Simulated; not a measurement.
# Ag2GeSe4, LDA: a self-consistent calculation at fixed positions

Program: an electronic-structure code (development build), plane waves with its own PAW datasets. The cell is a known structure type with other elements put in, then strained and with its atoms displaced. It was generated, and needn't be a real material.

## Input

Lengths are in Å, energies in eV and positions fractional. Keys for the starting density, mixing and convergence are left out.

```yaml
crystal:
  lattice:
    - [-0.085285, 5.526883, 0.102106]
    - [5.39916, -0.085285, -0.063204]
    - [2.719589, 2.619585, -5.258146]
  atoms:
    - { symbol: Ag, position: [0.222698, 0.729113, 0.54374] }
    - { symbol: Ge, position: [0.743134, 0.268585, 0.479416] }
    - { symbol: Se, position: [0.896176, 0.276746, 0.785646] }
    - { symbol: Se, position: [0.675431, 0.621093, 0.279785] }
    - { symbol: Se, position: [0.315366, 0.929681, 0.780907] }
    - { symbol: Se, position: [0.09293, 0.177014, 0.216757] }
    - { symbol: Ag, position: [0.458211, 0.453026, 0.048848] }
kpoints:
  mp_grid: { grid: [4, 4, 4], shift: [0.5, 0.0, 0.0] }
magnetization:
  spin_polarized: false
scf:
  occupations: { method: gaussian, width: 0.047 }
  lower_state_search: "off"
hamiltonian:
  pseudopotentials: { kind: paw }
  xc: lda
total_charge: 2
basis:
  ecutwfc: 420
```

## Result

- Free energy: -40680.2691 eV per cell, -5811.4670 eV per atom (its zero depends on the PAW datasets)
- Energy extrapolated to zero smearing: -40680.2670 eV per cell
- Valence electrons: 114
- k-points at the start of the run: 32
- Spin: not polarised

Electrons near each atom are the smooth valence density's integral over a sphere (radii in Å: Ag 1.40, Ge 1.40, Se 1.40). The spheres may overlap, only waves up to 11 Å⁻¹ are summed, and the values aren't ionic charges.

| Atom | Electrons |
|---|---|
| Ag 1 | 17.99 |
| Ge 2 | 13.68 |
| Se 3 | 14.74 |
| Se 4 | 15.26 |
| Se 5 | 14.75 |
| Se 6 | 15.32 |
| Ag 7 | 18.24 |

Long-wave Fourier components of the smooth valence density, as its integral over the cell times exp(-iG·r), in electrons:

| h k l | d, Å | Re | Im |
|---|---|---|---|
| 0 0 1 | 5.274 | -6.11 | -2.18 |
| 1 0 0 | 4.968 | -2.69 | -7.78 |
| 0 1 1 | 4.849 | -8.80 | 3.57 |
| 1 0 1 | 4.819 | 1.27 | 0.81 |
| 0 1 0 | 4.760 | -12.5 | -10.7 |
| 1 -1 0 | 3.920 | -6.74 | -0.42 |
| 1 1 1 | 3.802 | -10.4 | 8.46 |
| 1 -1 -1 | 3.212 | 30.0 | 46.5 |
| 1 1 0 | 3.098 | 33.8 | -32.2 |
| 1 -1 1 | 3.083 | 32.0 | -37.8 |
| 1 1 2 | 3.070 | 41.7 | 38.2 |
| 1 0 -1 | 3.017 | -20.0 | -8.71 |
| 0 1 2 | 2.977 | -13.5 | 11.1 |
| 1 0 2 | 2.917 | -31.2 | -1.80 |

This state isn't known to be the ground state.
